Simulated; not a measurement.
# H4Li4Fe4, r2SCAN: a self-consistent calculation at fixed positions

Program: an electronic-structure code (development build), plane waves with its own PAW datasets. The cell is a known structure type with other elements put in, at an estimated volume. It was generated, and needn't be a real material.

## Input

Lengths are in Å, energies in eV and positions fractional. Keys for the starting density, mixing and convergence are left out.

```yaml
crystal:
  lattice:
    - [4.651743, 0.0, 0.0]
    - [0.0, 4.877158, 0.0]
    - [1.247518, 0.0, 4.879842]
  atoms:
    - { symbol: H, position: [0.68802, 0.39152, 0.392] }
    - { symbol: H, position: [0.81198, 0.89152, 0.108] }
    - { symbol: H, position: [0.31198, 0.60848, 0.608] }
    - { symbol: H, position: [0.18802, 0.10848, 0.892] }
    - { symbol: Li, position: [0.23485, 0.54156, 0.08928] }
    - { symbol: Li, position: [0.26515, 0.04156, 0.41072] }
    - { symbol: Li, position: [0.76515, 0.45844, 0.91072] }
    - { symbol: Li, position: [0.73485, 0.95844, 0.58928] }
    - { symbol: Fe, position: [0.95138, 0.19521, 0.1993] }
    - { symbol: Fe, position: [0.54862, 0.69521, 0.3007] }
    - { symbol: Fe, position: [0.04862, 0.80479, 0.8007] }
    - { symbol: Fe, position: [0.45138, 0.30479, 0.6993] }
kpoints:
  mp_grid: { grid: [4, 4, 4], shift: [0.0, 0.5, 0.5] }
magnetization:
  spin_polarized: false
scf:
  occupations: { method: fermi_dirac }
  lower_state_search: "off"
hamiltonian:
  pseudopotentials: { kind: paw }
  xc: r2scan
basis:
  ecutwfc: 500
```

## Result

- Free energy: -18814.9346 eV per cell, -1567.9112 eV per atom (its zero depends on the PAW datasets)
- Energy extrapolated to zero smearing: -18814.6539 eV per cell
- Valence electrons: 80
- k-points at the start of the run: 16
- Spin: not polarised

Electrons near each atom are the smooth valence density's integral over a sphere (radii in Å: H 0.66, Li 1.40, Fe 1.40). The spheres may overlap, only waves up to 11 Å⁻¹ are summed, and the values aren't ionic charges.

| Atom | Electrons |
|---|---|
| H 1 | 0.74 |
| H 2 | 0.74 |
| H 3 | 0.74 |
| H 4 | 0.74 |
| Li 5 | 3.59 |
| Li 6 | 3.59 |
| Li 7 | 3.59 |
| Li 8 | 3.59 |
| Fe 9 | 15.82 |
| Fe 10 | 15.82 |
| Fe 11 | 15.82 |
| Fe 12 | 15.82 |

Long-wave Fourier components of the smooth valence density, as its integral over the cell times exp(-iG·r), in electrons:

| h k l | d, Å | Re | Im |
|---|---|---|---|
| 1 0 1 | 3.815 | 29.0 | 0.00 |
| 0 1 1 | 3.450 | 0.19 | 0.00 |
| 0 1 -1 | 3.450 | 0.19 | 0.00 |
| 1 1 0 | 3.310 | 15.7 | 0.00 |
| 1 -1 0 | 3.310 | 15.7 | 0.00 |
| 1 1 1 | 3.005 | -34.1 | 0.00 |
| 1 -1 1 | 3.005 | 34.1 | 0.00 |
| 1 0 -1 | 2.965 | 4.32 | 0.00 |
| 1 1 -1 | 2.534 | 38.5 | 0.00 |
| 1 -1 -1 | 2.534 | -38.5 | 0.00 |
| 0 0 2 | 2.440 | -28.6 | 0.00 |
| 0 2 0 | 2.439 | -24.7 | 0.00 |
| 2 0 0 | 2.253 | 23.0 | 0.00 |
| 0 1 2 | 2.182 | -18.0 | 0.00 |

This state isn't known to be the ground state.
